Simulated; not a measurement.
# Se2K3NaO8, PBE: a self-consistent calculation at fixed positions

Program: an electronic-structure code (development build), plane waves with its own PAW datasets. The cell is strained, with displaced atoms. It was generated, and needn't be a real material.

## Input

Lengths are in Å, energies in eV and positions fractional. Keys for the starting density, mixing and convergence are left out.

```yaml
crystal:
  lattice:
    - [6.277208, 0.056844, 0.105199]
    - [-3.089376, 5.207262, -0.158796]
    - [0.134518, -0.156801, 7.527934]
  atoms:
    - { symbol: Se, position: [0.317663, 0.6405, 0.274865] }
    - { symbol: Se, position: [0.674101, 0.333409, 0.729817] }
    - { symbol: K, position: [0.364469, 0.681797, 0.82857] }
    - { symbol: K, position: [0.641771, 0.336988, 0.182555] }
    - { symbol: K, position: [0.990306, 0.989376, 0.490704] }
    - { symbol: Na, position: [0.064671, 0.040828, 0.008839] }
    - { symbol: O, position: [0.323982, 0.63451, 0.475711] }
    - { symbol: O, position: [0.608736, 0.2892, 0.538584] }
    - { symbol: O, position: [0.196986, 0.377089, 0.225523] }
    - { symbol: O, position: [0.641631, 0.821093, 0.210105] }
    - { symbol: O, position: [0.171132, 0.761667, 0.200263] }
    - { symbol: O, position: [0.370881, 0.20223, 0.796256] }
    - { symbol: O, position: [0.796332, 0.6134, 0.789719] }
    - { symbol: O, position: [0.821911, 0.160326, 0.816182] }
kpoints:
  mp_grid: { grid: [4, 4, 3], shift: [0.0, 0.0, 0.5] }
magnetization:
  spin_polarized: false
scf:
  occupations: { method: fermi_dirac }
  lower_state_search: "off"
hamiltonian:
  pseudopotentials: { kind: paw }
  xc: pbe
basis:
  ecutwfc: 420
```

## Result

- Free energy: -21571.5141 eV per cell, -1540.8224 eV per atom (its zero depends on the PAW datasets)
- Energy extrapolated to zero smearing: -21571.5141 eV per cell
- Valence electrons: 116
- k-points at the start of the run: 26
- Spin: not polarised

Electrons near each atom are the smooth valence density's integral over a sphere (radii in Å: Se 1.40, K 1.40, Na 1.40, O 0.95). The spheres may overlap, only waves up to 11 Å⁻¹ are summed, and the values aren't ionic charges.

| Atom | Electrons |
|---|---|
| Se 1 | 20.01 |
| Se 2 | 18.85 |
| K 3 | 7.83 |
| K 4 | 7.82 |
| K 5 | 7.80 |
| Na 6 | 8.26 |
| O 7 | 6.00 |
| O 8 | 6.04 |
| O 9 | 6.27 |
| O 10 | 5.61 |
| O 11 | 5.90 |
| O 12 | 5.73 |
| O 13 | 5.97 |
| O 14 | 5.56 |

Long-wave Fourier components of the smooth valence density, as its integral over the cell times exp(-iG·r), in electrons:

| h k l | d, Å | Re | Im |
|---|---|---|---|
| 0 0 1 | 7.520 | 1.47 | -0.93 |
| 1 0 0 | 5.427 | -12.5 | -3.81 |
| 1 -1 0 | 5.335 | -5.96 | 1.43 |
| 0 1 0 | 5.232 | -12.9 | -3.30 |
| 1 -1 1 | 4.460 | 29.0 | -1.88 |
| 1 0 1 | 4.420 | -21.2 | -3.69 |
| 1 0 -1 | 4.382 | 31.2 | 2.01 |
| 0 1 -1 | 4.381 | -18.1 | -4.27 |
| 1 -1 -1 | 4.250 | -20.0 | -0.32 |
| 0 1 1 | 4.213 | 29.1 | 2.08 |
| 0 0 2 | 3.760 | -33.0 | 2.27 |
| 1 -1 2 | 3.150 | 5.46 | -0.74 |
| 2 -1 0 | 3.137 | 42.8 | -0.22 |
| 0 1 -2 | 3.115 | 31.8 | -0.91 |

This state isn't known to be the ground state.
